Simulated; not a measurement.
# Ba8As8Zn3, a composed functional: a self-consistent calculation at fixed positions

Program: an electronic-structure code (development build), plane waves with its own PAW datasets. The cell is a crystal's, with a point defect. It was generated, and needn't be a real material.

## Input

Lengths are in Å, energies in eV and positions fractional. Keys for the starting density, mixing and convergence are left out.

```yaml
crystal:
  lattice:
    - [-7.004204, 3.4022, 9.381967]
    - [0.076379, -6.787882, 0.046364]
    - [6.943626, 3.297498, 3.122658]
  atoms:
    - { symbol: Ba, position: [0.337191, 0.396055, 0.03839] }
    - { symbol: Ba, position: [0.81515, 0.865827, 0.502437] }
    - { symbol: Ba, position: [0.190265, 0.126824, 0.459122] }
    - { symbol: Ba, position: [0.672944, 0.619928, 0.9624] }
    - { symbol: Ba, position: [0.084538, 0.750525, 0.793121] }
    - { symbol: Ba, position: [0.577328, 0.228813, 0.284776] }
    - { symbol: Ba, position: [0.439526, 0.779192, 0.706045] }
    - { symbol: Ba, position: [0.925577, 0.279259, 0.20343] }
    - { symbol: As, position: [0.445214, 0.266571, 0.663179] }
    - { symbol: As, position: [0.950619, 0.767492, 0.156783] }
    - { symbol: As, position: [0.060769, 0.264683, 0.829531] }
    - { symbol: As, position: [0.539309, 0.739579, 0.325218] }
    - { symbol: As, position: [0.206371, 0.61766, 0.422183] }
    - { symbol: As, position: [0.698858, 0.090768, 0.911884] }
    - { symbol: As, position: [0.300407, 0.867884, 0.085185] }
    - { symbol: As, position: [0.798014, 0.3746, 0.584594] }
    - { symbol: Zn, position: [0.384542, 0.871893, 0.378719] }
    - { symbol: Zn, position: [0.86952, 0.368999, 0.88409] }
    - { symbol: Zn, position: [0.12821, 0.61549, 0.111022] }
kpoints:
  mp_grid: { grid: [2, 3, 3], shift: [0.0, 0.0, 0.5] }
magnetization:
  spin_polarized: false
scf:
  occupations: { method: fermi_dirac }
  lower_state_search: "off"
hamiltonian:
  pseudopotentials: { kind: paw }
  xc: { exchange: { rpw86: 0.79, pbe: 0.21 }, correlation: pbesol }
basis:
  ecutwfc: 420
```

## Result

- Free energy: -97199.0973 eV per cell, -5115.7420 eV per atom (its zero depends on the PAW datasets)
- Energy extrapolated to zero smearing: -97198.9776 eV per cell
- Valence electrons: 236
- k-points at the start of the run: 10
- Spin: not polarised

Electrons near each atom are the smooth valence density's integral over a sphere (radii in Å: Ba 1.40, As 1.40, Zn 1.40). The spheres may overlap, only waves up to 11 Å⁻¹ are summed, and the values aren't ionic charges.

| Atom | Electrons |
|---|---|
| Ba 1 | 7.43 |
| Ba 2 | 7.35 |
| Ba 3 | 7.39 |
| Ba 4 | 7.38 |
| Ba 5 | 7.38 |
| Ba 6 | 7.38 |
| Ba 7 | 7.40 |
| Ba 8 | 7.41 |
| As 9 | 14.06 |
| As 10 | 14.10 |
| As 11 | 14.10 |
| As 12 | 14.20 |
| As 13 | 14.12 |
| As 14 | 14.09 |
| As 15 | 14.19 |
| As 16 | 14.01 |
| Zn 17 | 11.54 |
| Zn 18 | 11.36 |
| Zn 19 | 11.46 |

Long-wave Fourier components of the smooth valence density, as its integral over the cell times exp(-iG·r), in electrons:

| h k l | d, Å | Re | Im |
|---|---|---|---|
| 1 0 0 | 11.437 | 3.38 | -9.52 |
| 0 0 1 | 7.481 | 9.46 | -8.56 |
| 1 0 -1 | 6.977 | 42.4 | 0.17 |
| 1 -1 0 | 6.156 | -48.3 | 6.38 |
| 0 1 -1 | 6.051 | -51.1 | 3.92 |
| 0 1 0 | 5.895 | -9.14 | 9.95 |
| 1 -1 1 | 5.784 | -6.97 | 8.48 |
| 1 0 1 | 5.728 | 4.45 | 12.0 |
| 2 0 0 | 5.718 | -1.65 | 11.1 |
| 2 0 -1 | 5.096 | 3.05 | -7.42 |
| 2 -1 0 | 5.045 | -6.97 | 4.34 |
| 1 1 -1 | 4.998 | -5.54 | 12.2 |
| 1 1 0 | 4.639 | 8.02 | -8.32 |
| 2 -1 1 | 4.576 | -5.48 | -13.4 |

This state isn't known to be the ground state.
